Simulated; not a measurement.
# Cd2C2O6, HSE06: a self-consistent calculation at fixed positions

Program: an electronic-structure code (development build), plane waves with its own PAW datasets. The cell is strained, with displaced atoms. It was generated, and needn't be a real material.

## Input

Lengths are in Å, energies in eV and positions fractional. Keys for the starting density, mixing and convergence are left out.

```yaml
crystal:
  lattice:
    - [2.571599, 4.245446, 0.044745]
    - [-2.564498, 4.241346, 0.03942]
    - [0.003512, -2.775286, 5.573689]
  atoms:
    - { symbol: Cd, position: [0.004335, 0.987719, 0.995418] }
    - { symbol: Cd, position: [0.510195, 0.504913, 0.497674] }
    - { symbol: C, position: [0.264605, 0.259992, 0.753935] }
    - { symbol: C, position: [0.750869, 0.748928, 0.245143] }
    - { symbol: O, position: [0.508449, 0.978739, 0.739162] }
    - { symbol: O, position: [0.253263, 0.524656, 0.748807] }
    - { symbol: O, position: [0.001494, 0.254018, 0.763622] }
    - { symbol: O, position: [0.493582, 0.00633, 0.245945] }
    - { symbol: O, position: [0.727015, 0.484505, 0.246957] }
    - { symbol: O, position: [0.017951, 0.755766, 0.255111] }
kpoints:
  mp_grid: { grid: [3, 3, 2], shift: [0, 0, 0] }
magnetization:
  spin_polarized: false
scf:
  occupations: { method: fermi_dirac }
hamiltonian:
  pseudopotentials: { kind: paw }
  xc: hse06
basis:
  ecutwfc: 420
```

## Result

The hybrid ran on the mesh above. Its free energy and density were then corrected to a 4×4×3 mesh, by adding the change that a PBE run showed between the two meshes.

- Free energy: -20419.5354 eV per cell, -2041.9535 eV per atom (its zero depends on the PAW datasets)
- Valence electrons: 84
- k-points at the start of the run: 10
- Spin: not polarised

Electrons near each atom are the smooth valence density's integral over a sphere (radii in Å: Cd 1.40, C 1.06, O 0.95). The spheres may overlap, only waves up to 11 Å⁻¹ are summed, and the values aren't ionic charges.

| Atom | Electrons |
|---|---|
| Cd 1 | 18.53 |
| Cd 2 | 18.59 |
| C 3 | 5.41 |
| C 4 | 5.35 |
| O 5 | 5.87 |
| O 6 | 5.95 |
| O 7 | 5.89 |
| O 8 | 5.91 |
| O 9 | 5.87 |
| O 10 | 5.92 |

Long-wave Fourier components of the smooth valence density, as its integral over the cell times exp(-iG·r), in electrons:

| h k l | d, Å | Re | Im |
|---|---|---|---|
| 0 0 1 | 5.601 | 0.29 | 0.21 |
| 1 0 0 | 4.266 | -1.09 | -0.01 |
| 0 1 0 | 4.257 | -0.10 | 2.50 |
| 1 1 -1 | 4.095 | -0.05 | 2.58 |
| 0 1 -1 | 3.878 | 17.5 | -0.17 |
| 1 0 -1 | 3.877 | 17.1 | -2.38 |
| 1 1 0 | 3.817 | 18.2 | -0.75 |
| 1 0 1 | 3.055 | 39.7 | -0.12 |
| 0 1 1 | 3.048 | 37.9 | 0.24 |
| 1 1 -2 | 2.956 | 36.5 | -2.55 |
| 0 0 2 | 2.800 | -3.60 | 1.07 |
| 1 1 1 | 2.660 | 0.26 | 0.43 |
| 0 1 -2 | 2.658 | -0.58 | 0.89 |
| 1 0 -2 | 2.655 | 0.54 | -1.17 |

This state isn't known to be the ground state.
